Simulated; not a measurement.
# U2Se2O10, LDA: a self-consistent calculation at fixed positions

Program: an electronic-structure code (development build), plane waves with its own PAW datasets. The cell matches entry 9011195 of the Crystallography Open Database, at 1.000 times its volume per atom.

## Input

Lengths are in Å, energies in eV and positions fractional. Keys for the starting density, mixing and convergence are left out.

```yaml
crystal:
  lattice:
    - [5.408, 0.0, 0.0]
    - [0.0, 9.278, 0.0]
    - [-0.25603, 0.0, 4.24679]
  atoms:
    - { symbol: U, position: [0.0, 0.0, 0.0] }
    - { symbol: U, position: [0.0, 0.5, 0.0] }
    - { symbol: Se, position: [0.692, 0.25, 0.4] }
    - { symbol: Se, position: [0.308, 0.75, 0.6] }
    - { symbol: O, position: [0.769, 0.25, 0.022] }
    - { symbol: O, position: [0.231, 0.75, 0.978] }
    - { symbol: O, position: [0.886, 0.107, 0.501] }
    - { symbol: O, position: [0.114, 0.607, 0.499] }
    - { symbol: O, position: [0.114, 0.893, 0.499] }
    - { symbol: O, position: [0.886, 0.393, 0.501] }
    - { symbol: O, position: [0.285, 0.083, 0.025] }
    - { symbol: O, position: [0.715, 0.583, 0.975] }
    - { symbol: O, position: [0.715, 0.917, 0.975] }
    - { symbol: O, position: [0.285, 0.417, 0.025] }
kpoints:
  mp_grid: { grid: [4, 2, 4], shift: [0.5, 0.5, 0.0] }
magnetization:
  spin_polarized: false
scf:
  occupations: { method: fermi_dirac, width: 0.1108 }
  lower_state_search: "off"
hamiltonian:
  pseudopotentials: { kind: paw }
  xc: lda
basis:
  ecutwfc: 420
```

## Result

- Free energy: -43749.1152 eV per cell, -3124.9368 eV per atom (its zero depends on the PAW datasets)
- Energy extrapolated to zero smearing: -43749.1151 eV per cell
- Valence electrons: 120
- k-points at the start of the run: 8
- Spin: not polarised

Electrons near each atom are the smooth valence density's integral over a sphere (radii in Å: U 1.40, Se 1.40, O 0.95). The spheres may overlap, only waves up to 11 Å⁻¹ are summed, and the values aren't ionic charges.

| Atom | Electrons |
|---|---|
| U 1 | 12.43 |
| U 2 | 12.43 |
| Se 3 | 16.62 |
| Se 4 | 16.62 |
| O 5 | 5.75 |
| O 6 | 5.75 |
| O 7 | 5.75 |
| O 8 | 5.75 |
| O 9 | 5.75 |
| O 10 | 5.75 |
| O 11 | 5.90 |
| O 12 | 5.90 |
| O 13 | 5.90 |
| O 14 | 5.90 |

Long-wave Fourier components of the smooth valence density, as the integral over the cell of the density times exp(-iG·r), in electrons:

| h k l | d, Å | Re | Im |
|---|---|---|---|
| 1 0 0 | 5.398 | 23.3 | 0.00 |
| 1 1 0 | 4.666 | 33.2 | 0.00 |
| 1 -1 0 | 4.666 | -33.2 | 0.00 |
| 0 2 0 | 4.639 | -3.19 | 0.00 |
| 0 0 1 | 4.247 | 6.36 | 0.00 |
| 0 1 1 | 3.861 | -17.0 | 0.00 |
| 0 1 -1 | 3.861 | 17.0 | 0.00 |
| 1 2 0 | 3.518 | 21.9 | 0.00 |
| 1 -2 0 | 3.518 | 21.9 | 0.00 |
| 1 0 -1 | 3.440 | -8.38 | 0.00 |
| 1 0 1 | 3.244 | 12.2 | 0.00 |
| 1 1 -1 | 3.225 | -28.8 | 0.00 |
| 1 -1 -1 | 3.225 | 28.8 | 0.00 |
| 0 2 1 | 3.132 | 25.3 | 0.00 |

This state isn't known to be the ground state.
